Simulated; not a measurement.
# Br4Se4, PBE0: a self-consistent calculation at fixed positions

Program: an electronic-structure code (development build), plane waves with its own PAW datasets. The cell is strained, with displaced atoms. It was generated, and needn't be a real material.

## Input

Lengths are in Å, energies in eV and positions fractional. Keys for the starting density, mixing and convergence are left out.

```yaml
crystal:
  lattice:
    - [-14.126495, -0.038776, 0.215712]
    - [-0.049994, -3.495938, 2.69914]
    - [-0.031406, 3.486985, 2.687767]
  atoms:
    - { symbol: Br, position: [0.828545, 0.9397, 0.045378] }
    - { symbol: Br, position: [0.160597, 0.065118, 0.940618] }
    - { symbol: Br, position: [0.669353, 0.473294, 0.576391] }
    - { symbol: Br, position: [0.333056, 0.508039, 0.424407] }
    - { symbol: Se, position: [0.949955, 0.192385, 0.486377] }
    - { symbol: Se, position: [0.053583, 0.447619, 0.205636] }
    - { symbol: Se, position: [0.561519, 0.712104, 0.928926] }
    - { symbol: Se, position: [0.452365, 0.954709, 0.667093] }
kpoints:
  mp_grid: { grid: [1, 3, 3], shift: [0, 0, 0] }
magnetization:
  spin_polarized: false
scf:
  occupations: { method: gaussian, width: 0.1031 }
hamiltonian:
  pseudopotentials: { kind: paw }
  xc: pbe0
basis:
  ecutwfc: 420
```

## Result

The hybrid ran on the mesh above. Its free energy and density were then corrected to a 2×4×4 mesh, by adding the change that a PBE run showed between the two meshes.

- Free energy: -33020.9415 eV per cell, -4127.6177 eV per atom (its zero depends on the PAW datasets)
- Valence electrons: 92
- k-points at the start of the run: 5
- Spin: not polarised

Electrons near each atom are the smooth valence density's integral over a sphere (radii in Å: Br 1.40, Se 1.40). The spheres may overlap, only waves up to 11 Å⁻¹ are summed, and the values aren't ionic charges.

| Atom | Electrons |
|---|---|
| Br 1 | 5.92 |
| Br 2 | 6.06 |
| Br 3 | 6.16 |
| Br 4 | 5.92 |
| Se 5 | 14.70 |
| Se 6 | 14.89 |
| Se 7 | 15.04 |
| Se 8 | 14.74 |

Long-wave Fourier components of the smooth valence density, as its integral over the cell times exp(-iG·r), in electrons:

| h k l | d, Å | Re | Im |
|---|---|---|---|
| 1 0 0 | 14.121 | 0.35 | 1.23 |
| 2 0 0 | 7.061 | 33.9 | -2.68 |
| 3 0 0 | 4.707 | 1.31 | 0.10 |
| 0 1 0 | 4.271 | 1.05 | -0.67 |
| 0 0 1 | 4.258 | -3.49 | 3.57 |
| 1 1 0 | 4.119 | -11.0 | -28.8 |
| 1 0 1 | 4.100 | -9.00 | -26.3 |
| 1 -1 0 | 4.057 | -4.44 | 30.4 |
| 1 0 -1 | 4.053 | -1.97 | 28.9 |
| 2 1 0 | 3.699 | 9.76 | 16.8 |
| 2 0 1 | 3.680 | -8.09 | -17.6 |
| 2 0 -1 | 3.613 | -0.54 | -22.2 |
| 2 -1 0 | 3.611 | -4.69 | 18.2 |
| 4 0 0 | 3.530 | 3.71 | -1.58 |

This state isn't known to be the ground state.
